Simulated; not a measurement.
# GeSiNi2Yb, PBE: a self-consistent calculation at fixed positions

Program: an electronic-structure code (development build), plane waves with its own PAW datasets. The cell is a crystal's, with a point defect. It was generated, and needn't be a real material.

## Input

Lengths are in Å, energies in eV and positions fractional. Keys for the starting density, mixing and convergence are left out.

```yaml
crystal:
  lattice:
    - [-0.011828, 4.006128, -0.013208]
    - [3.992158, -0.011828, -0.007932]
    - [1.999377, 2.012491, -4.635576]
  atoms:
    - { symbol: Ge, position: [0.386257, 0.387376, 0.23397] }
    - { symbol: Si, position: [0.623986, 0.616305, 0.774379] }
    - { symbol: Ni, position: [0.749963, 0.280368, 0.498131] }
    - { symbol: Ni, position: [0.271896, 0.778174, 0.485036] }
    - { symbol: Yb, position: [0.987872, 0.003975, 0.003215] }
kpoints:
  mp_grid: { grid: [5, 5, 4], shift: [0.5, 0.0, 0.5] }
magnetization:
  spin_polarized: false
scf:
  occupations: { method: fermi_dirac, width: 0.1462 }
hamiltonian:
  pseudopotentials: { kind: paw }
  xc: pbe
basis:
  ecutwfc: 420
```

## Result

- Free energy: -30407.9552 eV per cell, -6081.5910 eV per atom (its zero depends on the PAW datasets)
- Energy extrapolated to zero smearing: -30407.7556 eV per cell
- Valence electrons: 78
- k-points at the start of the run: 50
- Spin: not polarised

Electrons near each atom are the smooth valence density's integral over a sphere (radii in Å: Ge 1.40, Si 1.40, Ni 1.38, Yb 1.40). The spheres may overlap, only waves up to 11 Å⁻¹ are summed, and the values aren't ionic charges.

| Atom | Electrons |
|---|---|
| Ge 1 | 13.66 |
| Si 2 | 3.88 |
| Ni 3 | 17.88 |
| Ni 4 | 17.89 |
| Yb 5 | 22.14 |

Long-wave Fourier components of the smooth valence density, as its integral over the cell times exp(-iG·r), in electrons:

| h k l | d, Å | Re | Im |
|---|---|---|---|
| 0 0 1 | 4.625 | -10.1 | -11.4 |
| 1 0 1 | 3.685 | 9.83 | 7.36 |
| 0 1 1 | 3.671 | 10.5 | 5.31 |
| 1 0 0 | 3.667 | 6.79 | -4.28 |
| 0 1 0 | 3.660 | 8.57 | -6.24 |
| 1 -1 0 | 2.836 | -0.21 | -1.44 |
| 1 1 1 | 2.819 | 0.10 | 5.23 |
| 1 0 2 | 2.451 | 20.0 | 6.85 |
| 0 1 2 | 2.445 | 17.5 | 5.55 |
| 1 0 -1 | 2.436 | 21.9 | -5.51 |
| 0 1 -1 | 2.436 | 18.4 | -6.43 |
| 1 -1 1 | 2.420 | 38.9 | -2.77 |
| 1 -1 -1 | 2.416 | 38.7 | 11.2 |
| 1 1 2 | 2.415 | 38.5 | -11.4 |

This state isn't known to be the ground state.
